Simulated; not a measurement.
# Ru2Sn8Mg2, a composed functional: a self-consistent calculation at fixed positions

Program: an electronic-structure code (development build), plane waves with its own PAW datasets. The cell is disordered. It was generated, and needn't be a real material.

## Input

Lengths are in Å, energies in eV and positions fractional. Keys for the starting density, mixing and convergence are left out.

```yaml
crystal:
  lattice:
    - [7.857366, 0.776447, -0.444651]
    - [0.172153, 5.603617, 0.431592]
    - [-0.041097, -0.247013, 5.789854]
  atoms:
    - { symbol: Ru, position: [0.236618, 0.778168, 0.679374] }
    - { symbol: Ru, position: [0.522037, 0.019755, 0.910279] }
    - { symbol: Sn, position: [0.901438, 0.899701, 0.818819] }
    - { symbol: Sn, position: [0.762824, 0.708791, 0.203846] }
    - { symbol: Sn, position: [0.186351, 0.058669, 0.072726] }
    - { symbol: Sn, position: [0.448663, 0.045817, 0.42296] }
    - { symbol: Sn, position: [0.798335, 0.390418, 0.845882] }
    - { symbol: Sn, position: [0.762335, 0.18846, 0.313319] }
    - { symbol: Sn, position: [0.100557, 0.551859, 0.114754] }
    - { symbol: Sn, position: [0.081191, 0.244546, 0.528074] }
    - { symbol: Mg, position: [0.535868, 0.54013, 0.502756] }
    - { symbol: Mg, position: [0.468242, 0.51256, 0.020955] }
kpoints:
  mp_grid: { grid: [3, 3, 3], shift: [0.5, 0.0, 0.0] }
magnetization:
  spin_polarized: false
scf:
  occupations: { method: fermi_dirac, width: 0.0527 }
  lower_state_search: "off"
hamiltonian:
  pseudopotentials: { kind: paw }
  xc:
    exchange: { pbe: { weight: 1.0, kappa: 1.23, mu: 0.2289 } }
    correlation: lda
basis:
  ecutwfc: 420
```

## Result

- Free energy: -64512.8343 eV per cell, -5376.0695 eV per atom (its zero depends on the PAW datasets)
- Energy extrapolated to zero smearing: -64512.7951 eV per cell
- Valence electrons: 164
- k-points at the start of the run: 14
- Spin: not polarised

Electrons near each atom are the smooth valence density's integral over a sphere (radii in Å: Ru 1.40, Sn 1.40, Mg 1.40). The spheres may overlap, only waves up to 11 Å⁻¹ are summed, and the values aren't ionic charges.

| Atom | Electrons |
|---|---|
| Ru 1 | 15.01 |
| Ru 2 | 14.99 |
| Sn 3 | 12.47 |
| Sn 4 | 12.58 |
| Sn 5 | 12.44 |
| Sn 6 | 12.42 |
| Sn 7 | 12.51 |
| Sn 8 | 12.49 |
| Sn 9 | 12.44 |
| Sn 10 | 12.35 |
| Mg 11 | 9.11 |
| Mg 12 | 9.04 |

Long-wave Fourier components of the smooth valence density, as its integral over the cell times exp(-iG·r), in electrons:

| h k l | d, Å | Re | Im |
|---|---|---|---|
| 1 0 0 | 7.827 | -1.27 | 2.92 |
| 0 0 1 | 5.777 | 13.5 | 0.86 |
| 0 1 0 | 5.574 | 12.0 | -0.77 |
| 1 1 0 | 4.839 | 1.48 | -11.3 |
| 1 0 -1 | 4.817 | -2.88 | 2.50 |
| 1 0 1 | 4.495 | 11.4 | 8.16 |
| 1 -1 0 | 4.291 | -12.1 | -6.67 |
| 0 1 1 | 4.100 | -10.2 | 16.1 |
| 0 1 -1 | 3.928 | 6.41 | 2.26 |
| 2 0 0 | 3.913 | -1.17 | -6.46 |
| 1 1 -1 | 3.723 | -9.54 | -6.55 |
| 1 1 1 | 3.696 | -5.52 | 27.6 |
| 1 -1 -1 | 3.571 | -1.74 | -1.34 |
| 2 1 0 | 3.413 | -4.87 | 0.07 |

This state isn't known to be the ground state.
